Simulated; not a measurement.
# Pb2Ag4, PBEsol: a self-consistent calculation at fixed positions

Program: an electronic-structure code (development build), plane waves with its own PAW datasets. The cell is a known structure type with other elements put in, at an estimated volume. It was generated, and needn't be a real material.

## Input

Lengths are in Å, energies in eV and positions fractional. Keys for the starting density, mixing and convergence are left out.

```yaml
crystal:
  lattice:
    - [5.48577, 0.0, 0.0]
    - [0.0, 5.48577, 0.0]
    - [0.0, 0.0, 5.48577]
  atoms:
    - { symbol: Pb, position: [0.0, 0.0, 0.0] }
    - { symbol: Pb, position: [0.5, 0.5, 0.5] }
    - { symbol: Ag, position: [0.25, 0.25, 0.25] }
    - { symbol: Ag, position: [0.75, 0.75, 0.25] }
    - { symbol: Ag, position: [0.25, 0.75, 0.75] }
    - { symbol: Ag, position: [0.75, 0.25, 0.75] }
kpoints:
  mp_grid: { grid: [4, 4, 4], shift: [0.5, 0.5, 0.5] }
magnetization:
  spin_polarized: false
scf:
  occupations: { method: cold, width: 0.066 }
  lower_state_search: "off"
hamiltonian:
  pseudopotentials: { kind: paw }
  xc: pbesol
basis:
  ecutwfc: 420
```

## Result

- Free energy: -53589.0288 eV per cell, -8931.5048 eV per atom (its zero depends on the PAW datasets)
- Energy extrapolated to zero smearing: -53589.0283 eV per cell
- Valence electrons: 104
- k-points at the start of the run: 4
- Spin: not polarised

Electrons near each atom are the smooth valence density's integral over a sphere (radii in Å: Pb 1.40, Ag 1.40). The spheres may overlap, only waves up to 11 Å⁻¹ are summed, and the values aren't ionic charges.

| Atom | Electrons |
|---|---|
| Pb 1 | 12.62 |
| Pb 2 | 12.62 |
| Ag 3 | 18.32 |
| Ag 4 | 18.32 |
| Ag 5 | 18.32 |
| Ag 6 | 18.32 |

Long-wave Fourier components of the smooth valence density, as its integral over the cell times exp(-iG·r), in electrons:

| h k l | d, Å | Re | Im |
|---|---|---|---|
| 0 1 1 | 3.879 | 18.6 | 0.00 |
| 0 1 -1 | 3.879 | 18.6 | 0.00 |
| 1 0 1 | 3.879 | 18.6 | 0.00 |
| 1 0 -1 | 3.879 | 18.6 | 0.00 |
| 1 1 0 | 3.879 | 18.6 | 0.00 |
| 1 -1 0 | 3.879 | 18.6 | 0.00 |
| 1 1 1 | 3.167 | 0.00 | 52.4 |
| 1 1 -1 | 3.167 | 0.00 | -52.4 |
| 1 -1 1 | 3.167 | 0.00 | -52.4 |
| 1 -1 -1 | 3.167 | 0.00 | 52.4 |
| 0 0 2 | 2.743 | -33.5 | 0.00 |
| 0 2 0 | 2.743 | -33.5 | 0.00 |
| 2 0 0 | 2.743 | -33.5 | 0.00 |
| 1 1 2 | 2.240 | 10.2 | 0.00 |

This state isn't known to be the ground state.
